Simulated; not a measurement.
# Fe5Gd, PBE: a self-consistent calculation at fixed positions

Program: an electronic-structure code (development build), plane waves with its own PAW datasets. The cell is a crystal's, with a point defect. It was generated, and needn't be a real material.

## Input

Lengths are in Å, energies in eV and positions fractional. Keys for the starting density, mixing and convergence are left out.

```yaml
crystal:
  lattice:
    - [5.01395, -0.042337, -0.005618]
    - [-2.543639, 4.33618, -0.146453]
    - [-0.0047, -0.144207, 4.233549]
  atoms:
    - { symbol: Fe, position: [0.002416, 0.999567, 0.012392] }
    - { symbol: Fe, position: [0.339637, 0.661515, 0.024635] }
    - { symbol: Fe, position: [0.676615, 0.329484, 0.9973] }
    - { symbol: Fe, position: [0.50724, 0.988271, 0.531468] }
    - { symbol: Gd, position: [0.485675, 0.482094, 0.486868] }
    - { symbol: Fe, position: [0.990612, 0.493627, 0.515236] }
kpoints:
  mp_grid: { grid: [4, 4, 4], shift: [0.5, 0.5, 0.5] }
magnetization:
  spin_polarized: false
scf:
  occupations: { method: fermi_dirac }
  lower_state_search: "off"
hamiltonian:
  pseudopotentials: { kind: paw }
  xc: pbe
basis:
  ecutwfc: 420
```

## Result

- Free energy: -31722.2313 eV per cell, -5287.0386 eV per atom (its zero depends on the PAW datasets)
- Energy extrapolated to zero smearing: -31721.7225 eV per cell
- Valence electrons: 98
- k-points at the start of the run: 32
- Spin: not polarised

Electrons near each atom are the smooth valence density's integral over a sphere (radii in Å: Fe 1.40, Gd 1.40). The spheres may overlap, only waves up to 11 Å⁻¹ are summed, and the values aren't ionic charges.

| Atom | Electrons |
|---|---|
| Fe 1 | 15.10 |
| Fe 2 | 15.74 |
| Fe 3 | 15.74 |
| Fe 4 | 15.88 |
| Gd 5 | 16.55 |
| Fe 6 | 15.88 |

Long-wave Fourier components of the smooth valence density, as the integral over the cell of the density times exp(-iG·r), in electrons:

| h k l | d, Å | Re | Im |
|---|---|---|---|
| 1 -1 0 | 4.365 | -13.4 | 1.89 |
| 0 1 0 | 4.307 | -13.6 | -1.41 |
| 1 0 0 | 4.301 | -13.2 | 0.66 |
| 0 0 1 | 4.226 | 0.11 | -0.07 |
| 0 1 -1 | 3.126 | 9.43 | -1.61 |
| 1 -1 1 | 3.086 | 13.5 | -4.80 |
| 1 0 -1 | 3.072 | 12.7 | 0.59 |
| 1 -1 -1 | 2.989 | 10.4 | 4.13 |
| 1 0 1 | 2.960 | 8.48 | -0.05 |
| 0 1 1 | 2.918 | 11.7 | 2.31 |
| 1 -2 0 | 2.510 | 21.8 | 0.51 |
| 2 -1 0 | 2.507 | 21.4 | -6.03 |
| 1 1 0 | 2.474 | 18.7 | -0.13 |
| 1 -2 1 | 2.216 | 34.0 | -6.91 |

This state isn't known to be the ground state. Spin polarisation was switched off, and a magnetic state may lie much lower.
